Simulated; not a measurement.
# Hg, PBE: a self-consistent calculation at fixed positions

Program: an electronic-structure code (development build), plane waves with its own PAW datasets. The system is an isolated atom, molecule or cluster in a periodic box.

## Input

Lengths are in Å, energies in eV and positions fractional. Keys for the starting density, mixing and convergence are left out.

```yaml
crystal:
  lattice:
    - [7.366249, 0.0, 0.0]
    - [0.0, 6.802933, 0.0]
    - [0.0, 0.0, 7.884394]
  atoms:
    - { symbol: Hg, position: [0.998741, 0.731523, 0.992033] }
kpoints:
  mp_grid: { grid: [1, 1, 1], shift: [0.0, 0.0, 0.0] }
magnetization:
  spin_polarized: false
scf:
  occupations: { method: fermi_dirac }
  lower_state_search: "off"
hamiltonian:
  pseudopotentials: { kind: paw }
  xc: pbe
basis:
  ecutwfc: 420
```

## Result

- Free energy: -13813.3244 eV per cell, -13813.3244 eV per atom (its zero depends on the PAW datasets)
- Energy extrapolated to zero smearing: -13813.3244 eV per cell
- Valence electrons: 20
- k-points at the start of the run: 1
- Spin: not polarised

Electrons near each atom are the smooth valence density's integral over a sphere (radii in Å: Hg 1.40). The spheres may overlap, only waves up to 11 Å⁻¹ are summed, and the values aren't ionic charges.

| Atom | Electrons |
|---|---|
| Hg 1 | 18.46 |

Long-wave Fourier components of the smooth valence density, as its integral over the cell times exp(-iG·r), in electrons:

| h k l | d, Å | Re | Im |
|---|---|---|---|
| 0 0 1 | 7.884 | 18.5 | 0.93 |
| 1 0 0 | 7.366 | 18.3 | 0.14 |
| 0 1 0 | 6.803 | -2.09 | 17.9 |
| 1 0 1 | 5.383 | 17.0 | 0.99 |
| 1 0 -1 | 5.383 | 17.1 | -0.72 |
| 0 1 1 | 5.151 | -2.78 | 16.6 |
| 0 1 -1 | 5.151 | -1.11 | 16.8 |
| 1 1 0 | 4.998 | -2.06 | 16.5 |
| 1 -1 0 | 4.998 | -1.80 | -16.6 |
| 1 1 1 | 4.221 | -2.70 | 15.3 |
| 1 1 -1 | 4.221 | -1.15 | 15.5 |
| 1 -1 1 | 4.221 | -0.90 | -15.5 |
| 1 -1 -1 | 4.221 | -2.45 | -15.4 |
| 0 0 2 | 3.942 | 15.0 | 1.51 |

This state isn't known to be the ground state.
